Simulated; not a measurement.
# O6Ba2Co2, a composed functional: a self-consistent calculation at fixed positions

Program: an electronic-structure code (development build), plane waves with its own PAW datasets. The cell is disordered. It was generated, and needn't be a real material.

## Input

Lengths are in Å, energies in eV and positions fractional. Keys for the starting density, mixing and convergence are left out.

```yaml
crystal:
  lattice:
    - [4.860983, -0.478325, 0.259863]
    - [-0.247122, 4.564722, 1.313064]
    - [0.092266, 0.296948, 6.186508]
  atoms:
    - { symbol: O, position: [0.306324, 0.739429, 0.895423] }
    - { symbol: O, position: [0.903251, 0.363717, 0.761264] }
    - { symbol: O, position: [0.716236, 0.469791, 0.946289] }
    - { symbol: O, position: [0.010063, 0.72156, 0.776937] }
    - { symbol: O, position: [0.789689, 0.903524, 0.572968] }
    - { symbol: O, position: [0.309916, 0.04708, 0.666055] }
    - { symbol: Ba, position: [0.210837, 0.138722, 0.113082] }
    - { symbol: Ba, position: [0.730377, 0.451873, 0.363755] }
    - { symbol: Co, position: [0.241401, 0.633685, 0.53525] }
    - { symbol: Co, position: [0.734622, 0.9173, 0.912608] }
kpoints:
  mp_grid: { grid: [4, 4, 3], shift: [0.0, 0.5, 0.5] }
magnetization:
  spin_polarized: false
scf:
  occupations: { method: methfessel_paxton, width: 0.1337 }
  lower_state_search: "off"
hamiltonian:
  pseudopotentials: { kind: paw }
  xc:
    exchange: { pbe: { weight: 1.0, kappa: 0.699, mu: 0.2749 } }
    correlation: pbe
basis:
  ecutwfc: 420
```

## Result

- Free energy: -25692.1161 eV per cell, -2569.2116 eV per atom (its zero depends on the PAW datasets)
- Energy extrapolated to zero smearing: -25692.1178 eV per cell
- Valence electrons: 90
- k-points at the start of the run: 24
- Spin: not polarised

Electrons near each atom are the smooth valence density's integral over a sphere (radii in Å: O 0.95, Ba 1.40, Co 1.39). The spheres may overlap, only waves up to 11 Å⁻¹ are summed, and the values aren't ionic charges.

| Atom | Electrons |
|---|---|
| O 1 | 5.54 |
| O 2 | 5.59 |
| O 3 | 5.58 |
| O 4 | 5.54 |
| O 5 | 5.50 |
| O 6 | 5.44 |
| Ba 7 | 7.46 |
| Ba 8 | 7.53 |
| Co 9 | 16.47 |
| Co 10 | 16.73 |

Long-wave Fourier components of the smooth valence density, as its integral over the cell times exp(-iG·r), in electrons:

| h k l | d, Å | Re | Im |
|---|---|---|---|
| 0 0 1 | 5.830 | 1.83 | 24.6 |
| 1 0 0 | 4.819 | 6.05 | 3.32 |
| 0 1 0 | 4.447 | 0.60 | 18.7 |
| 0 1 1 | 4.290 | 0.77 | 1.47 |
| 1 0 1 | 3.937 | -5.09 | 23.0 |
| 1 -1 0 | 3.564 | -8.36 | 6.75 |
| 1 0 -1 | 3.525 | 0.91 | 12.3 |
| 1 -1 -1 | 3.325 | 17.5 | 7.42 |
| 1 1 1 | 3.096 | -18.3 | -9.05 |
| 0 1 -1 | 3.076 | 22.5 | -8.71 |
| 1 1 0 | 3.035 | 1.83 | 8.58 |
| 0 1 2 | 2.924 | -8.31 | 10.9 |
| 0 0 2 | 2.915 | 14.0 | 7.24 |
| 1 -1 1 | 2.819 | 4.81 | -7.43 |

This state isn't known to be the ground state.
